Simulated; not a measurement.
# K2Er2Te4, r2SCAN: a self-consistent calculation at fixed positions

Program: an electronic-structure code (development build), plane waves with its own PAW datasets. The cell matches entry 2000778 of the Crystallography Open Database, at 1.038 times its volume per atom.

## Input

Lengths are in Å, energies in eV and positions fractional. Keys for the starting density, mixing and convergence are left out.

```yaml
crystal:
  lattice:
    - [0.0, 2.5779594, 16.38233196]
    - [-2.23257367, -1.28896957, 16.38233196]
    - [2.23257367, -1.28896957, 16.38233196]
  atoms:
    - { symbol: K, position: [0.25, 0.25, 0.25] }
    - { symbol: K, position: [0.75, 0.75, 0.75] }
    - { symbol: Er, position: [0.0, 0.0, 0.0], spin: 3.0 }
    - { symbol: Er, position: [0.5, 0.5, 0.5], spin: -3.0 }
    - { symbol: Te, position: [0.131765, 0.131765, 0.131765] }
    - { symbol: Te, position: [0.631765, 0.631765, 0.631765] }
    - { symbol: Te, position: [0.368235, 0.368235, 0.368235] }
    - { symbol: Te, position: [0.868235, 0.868235, 0.868235] }
kpoints:
  mp_grid: { grid: [5, 5, 5], shift: [0.0, 0.0, 0.0] }
magnetization:
  spin_polarized: true
scf:
  occupations: { method: gaussian, width: 0.0461 }
hamiltonian:
  pseudopotentials: { kind: paw }
  xc: r2scan
basis:
  ecutwfc: 500
```

## Result

- Free energy: -55276.4822 eV per cell, -6909.5603 eV per atom (its zero depends on the PAW datasets)
- Energy extrapolated to zero smearing: -55276.4822 eV per cell
- Valence electrons: 126
- k-points at the start of the run: 19
- Spin: collinear
- Total spin moment of the cell: about 0.0 μB

Electrons near each atom are the smooth valence density's integral over a sphere (radii in Å: K 1.40, Er 1.40, Te 1.40). The spheres may overlap, only waves up to 11 Å⁻¹ are summed, and the values aren't ionic charges. The spin moments are the program's own, from other spheres that don't overlap.

| Atom | Electrons | Spin moment, μB |
|---|---|---|
| K 1 | 7.84 | 0.00 |
| K 2 | 7.84 | 0.00 |
| Er 3 | 19.67 | 2.93 |
| Er 4 | 19.67 | -2.93 |
| Te 5 | 14.25 | -0.01 |
| Te 6 | 14.25 | 0.01 |
| Te 7 | 14.25 | 0.01 |
| Te 8 | 14.25 | -0.01 |

Long-wave Fourier components of the smooth valence density, as its integral over the cell times exp(-iG·r), in electrons:

| h k l | d, Å | Re | Im |
|---|---|---|---|
| 2 2 2 | 8.191 | 39.5 | 0.00 |
| 4 4 4 | 4.096 | 4.90 | 0.00 |
| 0 1 1 | 3.820 | 16.7 | 0.00 |
| 1 0 1 | 3.820 | 16.7 | 0.00 |
| 1 1 0 | 3.820 | 16.7 | 0.00 |
| 2 1 1 | 3.689 | 0.24 | 0.00 |
| 1 1 2 | 3.689 | 0.24 | 0.00 |
| 1 2 1 | 3.689 | 0.24 | 0.00 |
| 2 3 3 | 3.273 | 79.3 | 0.00 |
| 3 2 3 | 3.273 | 79.3 | 0.00 |
| 3 3 2 | 3.273 | 79.3 | 0.00 |
| 3 3 4 | 3.039 | 2.94 | 0.00 |
| 4 3 3 | 3.039 | 2.94 | 0.00 |
| 3 4 3 | 3.039 | 2.94 | 0.00 |

A later search on this cell and these settings reached a state 1.2 meV per atom lower, so the state above isn't the ground state. An open f shell has many self-consistent states, and a run often ends in a higher one.
